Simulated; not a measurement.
# EuRu2Al9, PBE: a self-consistent calculation at fixed positions

Program: an electronic-structure code (development build), plane waves with its own PAW datasets. The cell is a known structure type with other elements put in, then strained and with its atoms displaced. It was generated, and needn't be a real material.

## Input

Lengths are in Å, energies in eV and positions fractional. Keys for the starting density, mixing and convergence are left out.

```yaml
crystal:
  lattice:
    - [7.875276, 0.085338, 0.100951]
    - [-3.863733, 6.852376, -0.046647]
    - [0.050033, 0.002191, 3.980748]
  atoms:
    - { symbol: Eu, position: [0.001906, 0.000525, 0.986582] }
    - { symbol: Ru, position: [0.331191, 0.65835, 0.977682] }
    - { symbol: Ru, position: [0.659648, 0.325124, 0.973812] }
    - { symbol: Al, position: [0.501448, 0.002784, 0.984121] }
    - { symbol: Al, position: [0.506714, 0.496031, 0.003575] }
    - { symbol: Al, position: [0.986135, 0.48989, 0.0017] }
    - { symbol: Al, position: [0.225573, 0.428143, 0.486953] }
    - { symbol: Al, position: [0.787286, 0.208336, 0.497611] }
    - { symbol: Al, position: [0.573785, 0.783893, 0.513755] }
    - { symbol: Al, position: [0.788662, 0.575202, 0.515654] }
    - { symbol: Al, position: [0.210055, 0.789666, 0.500251] }
    - { symbol: Al, position: [0.446621, 0.211499, 0.507531] }
kpoints:
  mp_grid: { grid: [3, 3, 5], shift: [0.0, 0.5, 0.5] }
magnetization:
  spin_polarized: false
scf:
  occupations: { method: fermi_dirac }
  lower_state_search: "off"
hamiltonian:
  pseudopotentials: { kind: paw }
  xc: pbe
basis:
  ecutwfc: 420
```

## Result

- Free energy: -25358.5864 eV per cell, -2113.2155 eV per atom (its zero depends on the PAW datasets)
- Energy extrapolated to zero smearing: -25358.1124 eV per cell
- Valence electrons: 76
- k-points at the start of the run: 23
- Spin: not polarised

Electrons near each atom are the smooth valence density's integral over a sphere (radii in Å: Eu 1.40, Ru 1.40, Al 1.40). The spheres may overlap, only waves up to 11 Å⁻¹ are summed, and the values aren't ionic charges.

| Atom | Electrons |
|---|---|
| Eu 1 | 14.64 |
| Ru 2 | 15.73 |
| Ru 3 | 15.98 |
| Al 4 | 2.66 |
| Al 5 | 2.77 |
| Al 6 | 2.56 |
| Al 7 | 2.21 |
| Al 8 | 2.25 |
| Al 9 | 2.22 |
| Al 10 | 2.23 |
| Al 11 | 2.15 |
| Al 12 | 2.38 |

Long-wave Fourier components of the smooth valence density, as its integral over the cell times exp(-iG·r), in electrons:

| h k l | d, Å | Re | Im |
|---|---|---|---|
| 1 0 0 | 6.901 | -4.47 | -0.06 |
| 0 1 0 | 6.894 | -3.76 | -0.99 |
| 1 -1 0 | 6.774 | -3.48 | -0.14 |
| 1 1 0 | 4.007 | 34.3 | 1.80 |
| 0 0 1 | 3.980 | 31.8 | 4.94 |
| 2 -1 0 | 3.936 | 34.0 | -0.12 |
| 1 -2 0 | 3.932 | 33.5 | -2.01 |
| 1 0 1 | 3.482 | -0.90 | -1.49 |
| 1 -1 1 | 3.464 | 0.34 | -0.67 |
| 2 0 0 | 3.450 | 1.10 | -0.85 |
| 0 1 1 | 3.448 | -0.20 | -1.34 |
| 0 2 0 | 3.447 | 0.46 | -1.18 |
| 0 1 -1 | 3.446 | -0.60 | -0.06 |
| 1 0 -1 | 3.414 | -0.23 | 0.56 |

This state isn't known to be the ground state.
